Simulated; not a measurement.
# Ga4Eu2C4, r2SCAN: a self-consistent calculation at fixed positions

Program: an electronic-structure code (development build), plane waves with its own PAW datasets. The cell is a known structure type with other elements put in, at an estimated volume. It was generated, and needn't be a real material.

## Input

Lengths are in Å, energies in eV and positions fractional. Keys for the starting density, mixing and convergence are left out.

```yaml
crystal:
  lattice:
    - [6.028196, 0.0, 0.0]
    - [0.0, 6.028196, 0.0]
    - [0.0, 0.0, 4.316798]
  atoms:
    - { symbol: Ga, position: [0.3608, 0.8608, 0.5] }
    - { symbol: Ga, position: [0.1392, 0.3608, 0.5] }
    - { symbol: Ga, position: [0.6392, 0.1392, 0.5] }
    - { symbol: Ga, position: [0.8608, 0.6392, 0.5] }
    - { symbol: Eu, position: [0.0, 0.0, 0.0] }
    - { symbol: Eu, position: [0.5, 0.5, 0.0] }
    - { symbol: C, position: [0.1605, 0.6605, 0.5] }
    - { symbol: C, position: [0.3395, 0.1605, 0.5] }
    - { symbol: C, position: [0.8395, 0.3395, 0.5] }
    - { symbol: C, position: [0.6605, 0.8395, 0.5] }
kpoints:
  mp_grid: { grid: [3, 3, 4], shift: [0.5, 0.5, 0.5] }
magnetization:
  spin_polarized: false
scf:
  occupations: { method: fermi_dirac }
  lower_state_search: standard
hamiltonian:
  pseudopotentials: { kind: paw }
  xc: r2scan
basis:
  ecutwfc: 500
```

## Result

- Free energy: -33706.0353 eV per cell, -3370.6035 eV per atom (its zero depends on the PAW datasets)
- Energy extrapolated to zero smearing: -33705.8884 eV per cell
- Valence electrons: 102
- k-points at the start of the run: 18 (the crystal's symmetry wasn't imposed)
- Spin: not polarised

Electrons near each atom are the smooth valence density's integral over a sphere (radii in Å: Ga 1.40, Eu 1.40, C 1.06). The spheres may overlap, only waves up to 11 Å⁻¹ are summed, and the values aren't ionic charges.

| Atom | Electrons |
|---|---|
| Ga 1 | 13.78 |
| Ga 2 | 13.78 |
| Ga 3 | 13.78 |
| Ga 4 | 13.78 |
| Eu 5 | 14.68 |
| Eu 6 | 14.68 |
| C 7 | 4.29 |
| C 8 | 4.29 |
| C 9 | 4.29 |
| C 10 | 4.29 |

Long-wave Fourier components of the smooth valence density, as its integral over the cell times exp(-iG·r), in electrons:

| h k l | d, Å | Re | Im |
|---|---|---|---|
| 0 0 1 | 4.317 | -31.0 | 0.00 |
| 1 1 0 | 4.263 | 3.52 | 0.00 |
| 1 -1 0 | 4.263 | 3.50 | 0.00 |
| 1 1 1 | 3.033 | 37.4 | 0.00 |
| 1 1 -1 | 3.033 | 37.4 | 0.00 |
| 1 -1 1 | 3.033 | 37.4 | 0.00 |
| 1 -1 -1 | 3.033 | 37.4 | 0.00 |
| 0 2 0 | 3.014 | 8.34 | 0.00 |
| 2 0 0 | 3.014 | 8.34 | 0.00 |
| 1 2 0 | 2.696 | 18.9 | 0.00 |
| 1 -2 0 | 2.696 | -18.9 | 0.00 |
| 2 1 0 | 2.696 | -18.9 | 0.00 |
| 2 -1 0 | 2.696 | 18.9 | 0.00 |
| 0 2 1 | 2.471 | 25.1 | 0.00 |

This state isn't known to be the ground state.
